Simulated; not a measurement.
# CoCa7S8, PBE: a self-consistent calculation at fixed positions

Program: an electronic-structure code (development build), plane waves with its own PAW datasets. The cell is a crystal's, with a point defect. It was generated, and needn't be a real material.

## Input

Lengths are in Å, energies in eV and positions fractional. Keys for the starting density, mixing and convergence are left out.

```yaml
crystal:
  lattice:
    - [0.0, 5.67025781, 5.67025781]
    - [5.67025781, 0.0, 5.67025781]
    - [5.67025781, 5.67025781, 0.0]
  atoms:
    - { symbol: Co, position: [0.0, 0.0, 0.0], spin: 4.0 }
    - { symbol: Ca, position: [0.0, 0.0, 0.5] }
    - { symbol: Ca, position: [0.0, 0.5, 0.0] }
    - { symbol: Ca, position: [0.0, 0.5, 0.5] }
    - { symbol: Ca, position: [0.5, 0.0, 0.0] }
    - { symbol: Ca, position: [0.5, 0.0, 0.5] }
    - { symbol: Ca, position: [0.5, 0.5, 0.0] }
    - { symbol: Ca, position: [0.5, 0.5, 0.5] }
    - { symbol: S, position: [0.25, 0.25, 0.25] }
    - { symbol: S, position: [0.248147074, 0.248147074, 0.751852926] }
    - { symbol: S, position: [0.248147074, 0.751852926, 0.248147074] }
    - { symbol: S, position: [0.248147074, 0.751852926, 0.751852926] }
    - { symbol: S, position: [0.751852926, 0.248147074, 0.248147074] }
    - { symbol: S, position: [0.751852926, 0.248147074, 0.751852926] }
    - { symbol: S, position: [0.751852926, 0.751852926, 0.248147074] }
    - { symbol: S, position: [0.75, 0.75, 0.75] }
kpoints:
  mp_grid: { grid: [3, 3, 3], shift: [0.0, 0.0, 0.0] }
magnetization:
  spin_polarized: true
scf:
  occupations: { method: fermi_dirac, width: 0.019 }
hamiltonian:
  pseudopotentials: { kind: paw }
  xc: pbe
basis:
  ecutwfc: 420
total_charge: 1
```

## Result

- Free energy: -25095.5967 eV per cell, -1568.4748 eV per atom (its zero depends on the PAW datasets)
- Energy extrapolated to zero smearing: -25095.5922 eV per cell
- Valence electrons: 134
- k-points at the start of the run: 14 (the crystal's symmetry wasn't imposed)
- Spin: collinear
- Total spin moment of the cell: about 3.6 μB

Electrons near each atom are the smooth valence density's integral over a sphere (radii in Å: Co 1.39, Ca 1.40, S 1.32). The spheres may overlap, only waves up to 11 Å⁻¹ are summed, and the values aren't ionic charges. The spin moments are the program's own, from other spheres that don't overlap.

| Atom | Electrons | Spin moment, μB |
|---|---|---|
| Co 1 | 15.59 | 2.62 |
| Ca 2 | 8.44 | 0.00 |
| Ca 3 | 8.44 | 0.00 |
| Ca 4 | 8.44 | 0.00 |
| Ca 5 | 8.44 | 0.00 |
| Ca 6 | 8.44 | 0.00 |
| Ca 7 | 8.43 | 0.00 |
| Ca 8 | 8.43 | 0.03 |
| S 9 | 5.38 | 0.02 |
| S 10 | 5.30 | 0.11 |
| S 11 | 5.30 | 0.12 |
| S 12 | 5.30 | 0.12 |
| S 13 | 5.30 | 0.12 |
| S 14 | 5.30 | 0.12 |
| S 15 | 5.30 | 0.11 |
| S 16 | 5.38 | 0.02 |

Long-wave Fourier components of the smooth valence density, as its integral over the cell times exp(-iG·r), in electrons:

| h k l | d, Å | Re | Im |
|---|---|---|---|
| 0 1 0 | 6.547 | 7.54 | 0.00 |
| 1 0 0 | 6.547 | 7.54 | 0.00 |
| 0 0 1 | 6.547 | 7.53 | 0.00 |
| 1 1 1 | 6.547 | 7.53 | 0.00 |
| 0 1 1 | 5.670 | 7.05 | 0.00 |
| 1 0 1 | 5.670 | 7.05 | 0.00 |
| 1 1 0 | 5.670 | 7.03 | 0.00 |
| 1 -1 0 | 4.010 | 7.11 | 0.00 |
| 0 1 -1 | 4.010 | 7.08 | 0.00 |
| 1 0 -1 | 4.010 | 7.08 | 0.00 |
| 1 2 1 | 4.010 | 7.08 | 0.00 |
| 2 1 1 | 4.010 | 7.08 | 0.00 |
| 1 1 2 | 4.010 | 7.05 | 0.00 |
| 0 2 1 | 3.419 | 6.89 | 0.00 |

This state isn't known to be the ground state.
